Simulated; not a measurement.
# CuN4Pr2, r2SCAN: a self-consistent calculation at fixed positions

Program: an electronic-structure code (development build), plane waves with its own PAW datasets. The cell is a known structure type with other elements put in, then strained and with its atoms displaced. It was generated, and needn't be a real material.

## Input

Lengths are in Å, energies in eV and positions fractional. Keys for the starting density, mixing and convergence are left out.

```yaml
crystal:
  lattice:
    - [-0.000915, 3.966321, 0.001554]
    - [3.966436, -0.000915, -0.000278]
    - [1.983188, 1.980308, -6.11307]
  atoms:
    - { symbol: Cu, position: [0.001185, 0.003081, 0.992801] }
    - { symbol: "N", position: [0.494975, 0.982963, 0.007313] }
    - { symbol: "N", position: [0.005711, 0.487865, 0.992933] }
    - { symbol: "N", position: [0.748332, 0.249934, 0.502343] }
    - { symbol: "N", position: [0.239897, 0.756831, 0.50426] }
    - { symbol: Pr, position: [0.362275, 0.341644, 0.29961] }
    - { symbol: Pr, position: [0.650919, 0.651689, 0.701001] }
kpoints:
  mp_grid: { grid: [5, 5, 3], shift: [0.0, 0.0, 0.0] }
magnetization:
  spin_polarized: false
scf:
  occupations: { method: fermi_dirac, width: 0.0277 }
  lower_state_search: standard
hamiltonian:
  pseudopotentials: { kind: paw }
  xc: r2scan
basis:
  ecutwfc: 500
```

## Result

- Free energy: -22070.8289 eV per cell, -3152.9756 eV per atom (its zero depends on the PAW datasets)
- Energy extrapolated to zero smearing: -22070.8167 eV per cell
- Valence electrons: 65
- k-points at the start of the run: 38
- Spin: not polarised

Electrons near each atom are the smooth valence density's integral over a sphere (radii in Å: Cu 1.40, N 1.02, Pr 1.40). The spheres may overlap, only waves up to 11 Å⁻¹ are summed, and the values aren't ionic charges.

| Atom | Electrons |
|---|---|
| Cu 1 | 19.06 |
| N 2 | 4.70 |
| N 3 | 4.71 |
| N 4 | 4.80 |
| N 5 | 4.80 |
| Pr 6 | 10.47 |
| Pr 7 | 10.51 |

Long-wave Fourier components of the smooth valence density, as its integral over the cell times exp(-iG·r), in electrons:

| h k l | d, Å | Re | Im |
|---|---|---|---|
| 0 0 1 | 6.114 | 11.2 | 1.00 |
| 1 0 0 | 3.774 | 6.97 | 0.00 |
| 0 1 1 | 3.773 | 6.54 | 0.01 |
| 0 1 0 | 3.773 | 7.72 | -0.36 |
| 1 0 1 | 3.772 | 7.38 | 1.04 |
| 0 0 2 | 3.057 | 19.3 | 1.05 |
| 1 0 -1 | 2.844 | 23.4 | -1.66 |
| 0 1 2 | 2.843 | 23.9 | 0.66 |
| 0 1 -1 | 2.842 | 23.7 | -0.29 |
| 1 0 2 | 2.841 | 23.9 | 1.11 |
| 1 -1 0 | 2.805 | 10.9 | -0.23 |
| 1 1 1 | 2.804 | 10.9 | -0.52 |
| 1 -1 -1 | 2.550 | 11.4 | 0.71 |
| 1 1 0 | 2.549 | 10.9 | -0.74 |

This state isn't known to be the ground state.
